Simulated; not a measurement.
# O8Ge2Zn4, r2SCAN: a self-consistent calculation at fixed positions

Program: an electronic-structure code (development build), plane waves with its own PAW datasets. The cell is a slab in vacuum. It was generated, and needn't be a real material.

## Input

Lengths are in Å, energies in eV and positions fractional. Keys for the starting density, mixing and convergence are left out.

```yaml
crystal:
  lattice:
    - [5.983858, 0.0, 0.0]
    - [-1.395569, -5.452542, 0.0]
    - [0.0, 0.0, 20.89023623]
  atoms:
    - { symbol: O, position: [0.341005, 0.181551, 0.53766784] }
    - { symbol: O, position: [0.360002, 0.71333, 0.5481189] }
    - { symbol: O, position: [0.525533, 0.916017, 0.45497345] }
    - { symbol: O, position: [0.724423, 0.126805, 0.56092792] }
    - { symbol: O, position: [0.043084, 0.399731, 0.46433999] }
    - { symbol: O, position: [0.011114, 0.854647, 0.44915524] }
    - { symbol: O, position: [0.843438, 0.660343, 0.54250594] }
    - { symbol: O, position: [0.660739, 0.45633, 0.44002379] }
    - { symbol: Ge, position: [0.483555, 0.981149, 0.52940003] }
    - { symbol: Ge, position: [0.894061, 0.595004, 0.4757804] }
    - { symbol: Zn, position: [0.601228, 0.497654, 0.59311135] }
    - { symbol: Zn, position: [0.373547, 0.474551, 0.4585793] }
    - { symbol: Zn, position: [0.773855, 0.092619, 0.40688865] }
    - { symbol: Zn, position: [0.017637, 0.094338, 0.54125806] }
kpoints:
  mp_grid: { grid: [3, 4, 1], shift: [0.5, 0.0, 0.0] }
magnetization:
  spin_polarized: false
scf:
  occupations: { method: fermi_dirac, width: 0.0126 }
  lower_state_search: "off"
hamiltonian:
  pseudopotentials: { kind: paw }
  xc: r2scan
efield:
  axis: 3
  dipole_correction: true
basis:
  ecutwfc: 500
```

## Result

- Free energy: -26447.5897 eV per cell, -1889.1135 eV per atom (its zero depends on the PAW datasets)
- Energy extrapolated to zero smearing: -26447.5897 eV per cell
- Valence electrons: 124
- k-points at the start of the run: 7
- Spin: not polarised

Electrons near each atom are the smooth valence density's integral over a sphere (radii in Å: O 0.95, Ge 1.40, Zn 1.40). The spheres may overlap, only waves up to 11 Å⁻¹ are summed, and the values aren't ionic charges.

| Atom | Electrons |
|---|---|
| O 1 | 5.96 |
| O 2 | 5.91 |
| O 3 | 5.90 |
| O 4 | 5.93 |
| O 5 | 5.94 |
| O 6 | 5.91 |
| O 7 | 6.09 |
| O 8 | 5.97 |
| Ge 9 | 17.55 |
| Ge 10 | 18.21 |
| Zn 11 | 11.16 |
| Zn 12 | 11.73 |
| Zn 13 | 11.10 |
| Zn 14 | 11.64 |

Long-wave Fourier components of the smooth valence density, as the integral over the cell of the density times exp(-iG·r), in electrons:

| h k l | d, Å | Re | Im |
|---|---|---|---|
| 0 0 1 | 20.890 | -116 | 0.33 |
| 0 0 2 | 10.445 | 93.3 | -0.62 |
| 0 0 3 | 6.963 | -62.5 | 0.85 |
| 1 0 0 | 5.797 | -8.22 | 19.1 |
| 1 0 1 | 5.586 | 9.43 | -22.1 |
| 1 0 -1 | 5.586 | 4.24 | -9.85 |
| 0 1 0 | 5.452 | -0.96 | -1.34 |
| 0 1 1 | 5.276 | 0.31 | -0.06 |
| 0 1 -1 | 5.276 | 1.24 | 0.89 |
| 0 0 4 | 5.223 | 30.6 | -1.02 |
| 1 0 2 | 5.069 | -7.61 | 18.0 |
| 1 0 -2 | 5.069 | 1.23 | -2.67 |
| 0 1 2 | 4.834 | -0.12 | 0.35 |
| 0 1 -2 | 4.834 | -0.51 | 3.63 |

This state isn't known to be the ground state.
